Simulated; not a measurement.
# Ge4Os2Cr2YRu2, PBE: a self-consistent calculation at fixed positions

Program: an electronic-structure code (development build), plane waves with its own PAW datasets. The cell is a stack of two films. It was generated, and needn't be a real material.

## Input

Lengths are in Å, energies in eV and positions fractional. Keys for the starting density, mixing and convergence are left out.

```yaml
crystal:
  lattice:
    - [4.711773, 0.006546, -0.022564]
    - [-0.005803, -4.204978, -0.004761]
    - [-0.044379, 0.010562, 9.296149]
  atoms:
    - { symbol: Ge, position: [0.275823, 0.240429, 0.07578], spin: 0.0 }
    - { symbol: Ge, position: [0.788684, 0.681346, 0.210876], spin: 0.0 }
    - { symbol: Os, position: [0.829896, 0.222676, 0.075675], spin: 2.0 }
    - { symbol: Os, position: [0.302418, 0.685143, 0.194386], spin: 2.0 }
    - { symbol: Cr, position: [0.584413, 0.202207, 0.341592], spin: 3.0 }
    - { symbol: Cr, position: [0.107924, 0.182786, 0.352417], spin: 3.0 }
    - { symbol: "Y", position: [0.936519, 0.977169, 0.770381], spin: 0.0 }
    - { symbol: Ru, position: [0.971506, 0.42928, 0.555606], spin: 2.0 }
    - { symbol: Ru, position: [0.44786, 0.910964, 0.523256], spin: 2.0 }
    - { symbol: Ge, position: [0.466055, 0.44911, 0.884332], spin: 0.0 }
    - { symbol: Ge, position: [0.466485, 0.443863, 0.662717], spin: 0.0 }
kpoints:
  mp_grid: { grid: [4, 4, 2], shift: [0.5, 0.0, 0.5] }
magnetization:
  spin_polarized: true
scf:
  occupations: { method: fermi_dirac }
hamiltonian:
  pseudopotentials: { kind: paw }
  xc: pbe
basis:
  ecutwfc: 420
```

## Result

- Free energy: -62302.7226 eV per cell, -5663.8839 eV per atom (its zero depends on the PAW datasets)
- Energy extrapolated to zero smearing: -62302.5743 eV per cell
- Valence electrons: 159
- k-points at the start of the run: 16
- Spin: collinear
- Total spin moment of the cell: about -0.1 μB

Electrons near each atom are the smooth valence density's integral over a sphere (radii in Å: Ge 1.40, Os 1.40, Cr 1.40, Y 1.40, Ru 1.40). The spheres may overlap, only waves up to 11 Å⁻¹ are summed, and the values aren't ionic charges. The spin moments are the program's own, from other spheres that don't overlap.

| Atom | Electrons | Spin moment, μB |
|---|---|---|
| Ge 1 | 14.43 | 0.00 |
| Ge 2 | 13.75 | 0.00 |
| Os 3 | 15.36 | -0.01 |
| Os 4 | 15.31 | 0.02 |
| Cr 5 | 13.99 | 1.16 |
| Cr 6 | 13.88 | -1.17 |
| Y 7 | 8.85 | -0.02 |
| Ru 8 | 15.25 | 0.08 |
| Ru 9 | 15.30 | -0.13 |
| Ge 10 | 13.55 | 0.00 |
| Ge 11 | 13.68 | 0.00 |

Long-wave Fourier components of the smooth valence density, as its integral over the cell times exp(-iG·r), in electrons:

| h k l | d, Å | Re | Im |
|---|---|---|---|
| 0 0 1 | 9.296 | -6.56 | -24.4 |
| 1 0 0 | 4.712 | -13.4 | -6.28 |
| 0 0 2 | 4.648 | -3.06 | -20.3 |
| 1 0 -1 | 4.219 | 1.80 | 8.47 |
| 0 1 0 | 4.205 | -13.8 | -28.1 |
| 1 0 1 | 4.186 | 0.81 | -6.54 |
| 0 1 -1 | 3.834 | -4.42 | 6.05 |
| 0 1 1 | 3.828 | -8.08 | -14.0 |
| 1 0 -2 | 3.325 | 1.38 | -0.11 |
| 1 0 2 | 3.293 | -0.90 | -11.4 |
| 1 -1 0 | 3.142 | 9.86 | 5.95 |
| 1 1 0 | 3.133 | 5.81 | -3.64 |
| 0 1 -2 | 3.122 | -4.84 | -29.8 |
| 0 1 2 | 3.115 | 14.4 | -4.60 |

This state isn't known to be the ground state.
